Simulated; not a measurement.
# La2Si2, PBE: a self-consistent calculation at fixed positions

Program: an electronic-structure code (development build), plane waves with its own PAW datasets. The cell is a known structure type with other elements put in, then strained and with its atoms displaced. It was generated, and needn't be a real material.

## Input

Lengths are in Å, energies in eV and positions fractional. Keys for the starting density, mixing and convergence are left out.

```yaml
crystal:
  lattice:
    - [4.437976, -0.008933, -0.000301]
    - [2.230021, -5.396557, -0.002095]
    - [0.000272, -0.00142, -3.955838]
  atoms:
    - { symbol: La, position: [0.090055, 0.736007, 0.701365] }
    - { symbol: La, position: [0.843561, 0.304309, 0.342079] }
    - { symbol: Si, position: [0.485385, 0.184739, 0.789052] }
    - { symbol: Si, position: [0.501533, 0.907212, 0.258937] }
kpoints:
  mp_grid: { grid: [5, 4, 5], shift: [0.0, 0.5, 0.0] }
magnetization:
  spin_polarized: false
scf:
  occupations: { method: fermi_dirac }
  lower_state_search: "off"
hamiltonian:
  pseudopotentials: { kind: paw }
  xc: pbe
basis:
  ecutwfc: 420
```

## Result

- Free energy: -13773.5555 eV per cell, -3443.3889 eV per atom (its zero depends on the PAW datasets)
- Energy extrapolated to zero smearing: -13773.4978 eV per cell
- Valence electrons: 30
- k-points at the start of the run: 50
- Spin: not polarised

Electrons near each atom are the smooth valence density's integral over a sphere (radii in Å: La 1.40, Si 1.40). The spheres may overlap, only waves up to 11 Å⁻¹ are summed, and the values aren't ionic charges.

| Atom | Electrons |
|---|---|
| La 1 | 8.34 |
| La 2 | 8.41 |
| Si 3 | 3.52 |
| Si 4 | 3.41 |

Long-wave Fourier components of the smooth valence density, as its integral over the cell times exp(-iG·r), in electrons:

| h k l | d, Å | Re | Im |
|---|---|---|---|
| 0 1 0 | 5.392 | 0.17 | -0.63 |
| 1 1 0 | 4.110 | 3.83 | 1.25 |
| 1 0 0 | 4.098 | 4.46 | 1.70 |
| 0 0 1 | 3.956 | -4.65 | 0.62 |
| 0 1 1 | 3.191 | -4.80 | 0.87 |
| 0 1 -1 | 3.188 | 6.70 | 0.38 |
| 1 1 1 | 2.851 | -8.62 | 0.99 |
| 1 1 -1 | 2.849 | 5.14 | 0.68 |
| 1 0 -1 | 2.846 | -6.60 | -2.31 |
| 1 0 1 | 2.846 | 2.27 | 0.13 |
| 1 2 0 | 2.799 | -6.33 | 0.15 |
| 1 -1 0 | 2.788 | -6.37 | -2.21 |
| 0 2 0 | 2.696 | -6.09 | 1.71 |
| 1 2 1 | 2.285 | 0.00 | 0.29 |

This state isn't known to be the ground state.
